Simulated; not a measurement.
# Co2N4C2, PBE: a self-consistent calculation at fixed positions

Program: an electronic-structure code (development build), plane waves with its own PAW datasets. The cell is strained, with displaced atoms. It was generated, and needn't be a real material.

## Input

Lengths are in Å, energies in eV and positions fractional. Keys for the starting density, mixing and convergence are left out.

```yaml
crystal:
  lattice:
    - [1.518009, 2.785604, 0.019669]
    - [-1.645493, 2.859207, 0.09195]
    - [-0.211248, 0.188344, 9.393034]
  atoms:
    - { symbol: Co, position: [0.018425, 0.001953, 0.495866] }
    - { symbol: Co, position: [0.017871, 0.008221, 0.006325] }
    - { symbol: "N", position: [0.655259, 0.692108, 0.375777] }
    - { symbol: "N", position: [0.317432, 0.341699, 0.883679] }
    - { symbol: "N", position: [0.645552, 0.706047, 0.114216] }
    - { symbol: "N", position: [0.333384, 0.321703, 0.628753] }
    - { symbol: C, position: [0.629193, 0.68097, 0.246725] }
    - { symbol: C, position: [0.351537, 0.361528, 0.745722] }
kpoints:
  mp_grid: { grid: [7, 6, 2], shift: [0.5, 0.0, 0.5] }
magnetization:
  spin_polarized: false
scf:
  occupations: { method: fermi_dirac }
  lower_state_search: "off"
hamiltonian:
  pseudopotentials: { kind: paw }
  xc: pbe
basis:
  ecutwfc: 420
```

## Result

- Free energy: -12285.9128 eV per cell, -1535.7391 eV per atom (its zero depends on the PAW datasets)
- Energy extrapolated to zero smearing: -12285.8160 eV per cell
- Valence electrons: 62
- k-points at the start of the run: 42
- Spin: not polarised

Electrons near each atom are the smooth valence density's integral over a sphere (radii in Å: Co 1.39, N 1.02, C 1.06). The spheres may overlap, only waves up to 11 Å⁻¹ are summed, and the values aren't ionic charges.

| Atom | Electrons |
|---|---|
| Co 1 | 16.44 |
| Co 2 | 16.68 |
| N 3 | 5.32 |
| N 4 | 5.16 |
| N 5 | 5.32 |
| N 6 | 5.54 |
| C 7 | 5.21 |
| C 8 | 5.41 |

Long-wave Fourier components of the smooth valence density, as the integral over the cell of the density times exp(-iG·r), in electrons:

| h k l | d, Å | Re | Im |
|---|---|---|---|
| 0 0 1 | 9.381 | 0.45 | -0.92 |
| 0 0 2 | 4.690 | 24.3 | -0.63 |
| 0 0 3 | 3.127 | 1.13 | -2.81 |
| 1 1 0 | 2.819 | 15.5 | -3.28 |
| 0 1 0 | 2.809 | 16.9 | 0.00 |
| 0 1 1 | 2.735 | 10.9 | -2.20 |
| 1 1 1 | 2.728 | -11.1 | -0.88 |
| 1 0 0 | 2.705 | 14.7 | -3.38 |
| 1 1 -1 | 2.671 | 10.4 | 0.02 |
| 0 1 -1 | 2.649 | -10.9 | 1.79 |
| 1 0 -1 | 2.612 | -9.78 | 0.04 |
| 1 0 1 | 2.586 | 9.52 | -0.20 |
| 0 1 2 | 2.474 | 23.8 | -1.41 |
| 1 1 2 | 2.458 | 22.9 | -3.64 |

This state isn't known to be the ground state. Spin polarisation was switched off, and a magnetic state may lie much lower.
